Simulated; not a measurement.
# SnTiPt, r2SCAN: a self-consistent calculation at fixed positions

Program: an electronic-structure code (development build), plane waves with its own PAW datasets. The cell is strained, with displaced atoms. It was generated, and needn't be a real material.

## Input

Lengths are in Å, energies in eV and positions fractional. Keys for the starting density, mixing and convergence are left out.

```yaml
crystal:
  lattice:
    - [0.012493, 3.079249, 3.077929]
    - [3.039213, 0.035739, 3.054682]
    - [3.081709, 3.098499, -0.006756]
  atoms:
    - { symbol: Sn, position: [0.498933, 0.526668, 0.483394] }
    - { symbol: Ti, position: [0.967152, 0.031248, 0.982114] }
    - { symbol: Pt, position: [0.272176, 0.285678, 0.169728] }
kpoints:
  mp_grid: { grid: [5, 5, 5], shift: [0.0, 0.5, 0.0] }
magnetization:
  spin_polarized: false
scf:
  occupations: { method: fermi_dirac, width: 0.0343 }
  lower_state_search: "off"
hamiltonian:
  pseudopotentials: { kind: paw }
  xc: r2scan
basis:
  ecutwfc: 500
```

## Result

- Free energy: -21082.1425 eV per cell, -7027.3808 eV per atom (its zero depends on the PAW datasets)
- Energy extrapolated to zero smearing: -21082.1425 eV per cell
- Valence electrons: 44
- k-points at the start of the run: 63
- Spin: not polarised

Electrons near each atom are the smooth valence density's integral over a sphere (radii in Å: Sn 1.40, Ti 1.40, Pt 1.40). The spheres may overlap, only waves up to 11 Å⁻¹ are summed, and the values aren't ionic charges.

| Atom | Electrons |
|---|---|
| Sn 1 | 12.58 |
| Ti 2 | 10.92 |
| Pt 3 | 17.43 |

Long-wave Fourier components of the smooth valence density, as the integral over the cell of the density times exp(-iG·r), in electrons:

| h k l | d, Å | Re | Im |
|---|---|---|---|
| 0 0 1 | 3.565 | 4.97 | -11.0 |
| 1 1 1 | 3.555 | -2.96 | 13.9 |
| 1 0 0 | 3.536 | -3.08 | -10.7 |
| 0 1 0 | 3.500 | -3.90 | -12.1 |
| 1 0 1 | 3.071 | 4.89 | -0.74 |
| 1 1 0 | 3.070 | 5.20 | 2.72 |
| 0 1 1 | 3.054 | 4.95 | -4.21 |
| 1 1 2 | 2.185 | 16.9 | 5.93 |
| 2 1 1 | 2.177 | 18.1 | 1.42 |
| 1 0 -1 | 2.176 | 16.9 | -4.43 |
| 0 1 -1 | 2.165 | 16.0 | -7.97 |
| 1 2 1 | 2.154 | 17.9 | -2.26 |
| 1 -1 0 | 2.146 | 17.5 | 3.62 |
| 2 1 2 | 1.861 | 1.89 | -3.12 |

This state isn't known to be the ground state.
